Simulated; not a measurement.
# Ce2Sn2Au2, a composed functional: a self-consistent calculation at fixed positions

Program: an electronic-structure code (development build), plane waves with its own PAW datasets. The cell is strained, with displaced atoms. It was generated, and needn't be a real material.

## Input

Lengths are in Å, energies in eV and positions fractional. Keys for the starting density, mixing and convergence are left out.

```yaml
crystal:
  lattice:
    - [2.275721, 4.171526, 0.013737]
    - [-2.528735, 4.317604, 0.006768]
    - [0.011376, 0.019325, 7.529397]
  atoms:
    - { symbol: Ce, position: [0.027784, 0.992886, 0.008224] }
    - { symbol: Ce, position: [0.004345, 0.012255, 0.521488] }
    - { symbol: Sn, position: [0.615859, 0.671158, 0.81457] }
    - { symbol: Sn, position: [0.329127, 0.334959, 0.284159] }
    - { symbol: Au, position: [0.708522, 0.631214, 0.198062] }
    - { symbol: Au, position: [0.377595, 0.317574, 0.687934] }
kpoints:
  mp_grid: { grid: [5, 4, 3], shift: [0.0, 0.5, 0.0] }
magnetization:
  spin_polarized: false
scf:
  occupations: { method: fermi_dirac, width: 0.1258 }
  lower_state_search: "off"
hamiltonian:
  pseudopotentials: { kind: paw }
  xc:
    exchange: { pbe: { weight: 1.0, kappa: 0.773, mu: 0.1432 } }
    correlation: pbesol
basis:
  ecutwfc: 420
```

## Result

- Free energy: -51029.8001 eV per cell, -8504.9667 eV per atom (its zero depends on the PAW datasets)
- Energy extrapolated to zero smearing: -51029.4285 eV per cell
- Valence electrons: 90
- k-points at the start of the run: 30
- Spin: not polarised

Electrons near each atom are the smooth valence density's integral over a sphere (radii in Å: Ce 1.40, Sn 1.40, Au 1.40). The spheres may overlap, only waves up to 11 Å⁻¹ are summed, and the values aren't ionic charges.

| Atom | Electrons |
|---|---|
| Ce 1 | 9.37 |
| Ce 2 | 9.32 |
| Sn 3 | 12.42 |
| Sn 4 | 12.35 |
| Au 5 | 17.91 |
| Au 6 | 17.89 |

Long-wave Fourier components of the smooth valence density, as the integral over the cell of the density times exp(-iG·r), in electrons:

| h k l | d, Å | Re | Im |
|---|---|---|---|
| 0 0 1 | 7.529 | 1.34 | -0.28 |
| 0 1 0 | 4.288 | -12.1 | -2.67 |
| 1 1 0 | 4.239 | -6.47 | -1.49 |
| 1 0 0 | 4.072 | -13.0 | 0.36 |
| 0 0 2 | 3.765 | -24.0 | -9.42 |
| 0 1 -1 | 3.726 | -6.89 | 9.21 |
| 0 1 1 | 3.725 | 3.83 | 18.6 |
| 1 1 1 | 3.702 | -6.60 | -8.30 |
| 1 1 -1 | 3.686 | 5.88 | -20.2 |
| 1 0 1 | 3.589 | 7.87 | 3.83 |
| 1 0 -1 | 3.574 | -6.42 | 18.2 |
| 0 1 -2 | 2.829 | 27.7 | 0.01 |
| 0 1 2 | 2.829 | 18.9 | 3.91 |
| 1 1 2 | 2.822 | 24.3 | 0.00 |

This state isn't known to be the ground state. Spin polarisation was switched off, and a magnetic state may lie much lower.
